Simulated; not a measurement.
# GdN, a composed functional: a self-consistent calculation at fixed positions

Program: an electronic-structure code (development build), plane waves with its own PAW datasets. The cell is a known structure type with other elements put in, then strained and with its atoms displaced. It was generated, and needn't be a real material.

## Input

Lengths are in Å, energies in eV and positions fractional. Keys for the starting density, mixing and convergence are left out.

```yaml
crystal:
  lattice:
    - [0.034332, 2.355538, 2.350073]
    - [2.513355, -0.066689, 2.451094]
    - [2.447662, 2.390866, -0.000996]
  atoms:
    - { symbol: Gd, position: [0.029431, 0.985311, 0.044156] }
    - { symbol: "N", position: [0.50133, 0.528297, 0.467557] }
kpoints:
  mp_grid: { grid: [7, 6, 6], shift: [0.0, 0.5, 0.0] }
magnetization:
  spin_polarized: false
scf:
  occupations: { method: fermi_dirac, width: 0.1175 }
  lower_state_search: "off"
hamiltonian:
  pseudopotentials: { kind: paw }
  xc:
    exchange: { pbe: { weight: 1.0, kappa: 0.868, mu: 0.1516 } }
    correlation: lda
basis:
  ecutwfc: 420
```

## Result

- Free energy: -9707.0161 eV per cell, -4853.5081 eV per atom (its zero depends on the PAW datasets)
- Energy extrapolated to zero smearing: -9706.5861 eV per cell
- Valence electrons: 23
- k-points at the start of the run: 126
- Spin: not polarised

Electrons near each atom are the smooth valence density's integral over a sphere (radii in Å: Gd 1.40, N 1.02). The spheres may overlap, only waves up to 11 Å⁻¹ are summed, and the values aren't ionic charges.

| Atom | Electrons |
|---|---|
| Gd 1 | 16.15 |
| N 2 | 4.90 |

Long-wave Fourier components of the smooth valence density, as its integral over the cell times exp(-iG·r), in electrons:

| h k l | d, Å | Re | Im |
|---|---|---|---|
| 0 1 0 | 2.888 | 6.80 | 1.55 |
| 0 0 1 | 2.787 | 6.27 | -3.39 |
| 1 1 1 | 2.783 | 5.90 | -3.64 |
| 1 0 0 | 2.731 | 6.29 | -1.76 |
| 0 1 1 | 2.462 | 11.4 | -1.51 |
| 1 0 1 | 2.405 | 10.3 | -3.17 |
| 1 1 0 | 2.398 | 11.1 | -1.31 |
| 1 2 1 | 1.754 | 6.51 | -1.67 |
| 0 1 -1 | 1.735 | 6.12 | 1.25 |
| 1 -1 0 | 1.730 | 6.32 | -1.11 |
| 1 1 2 | 1.710 | 5.35 | -2.62 |
| 1 0 -1 | 1.684 | 6.10 | 0.14 |
| 2 1 1 | 1.663 | 5.29 | -2.41 |
| 0 2 1 | 1.506 | 2.64 | -0.20 |

This state isn't known to be the ground state.
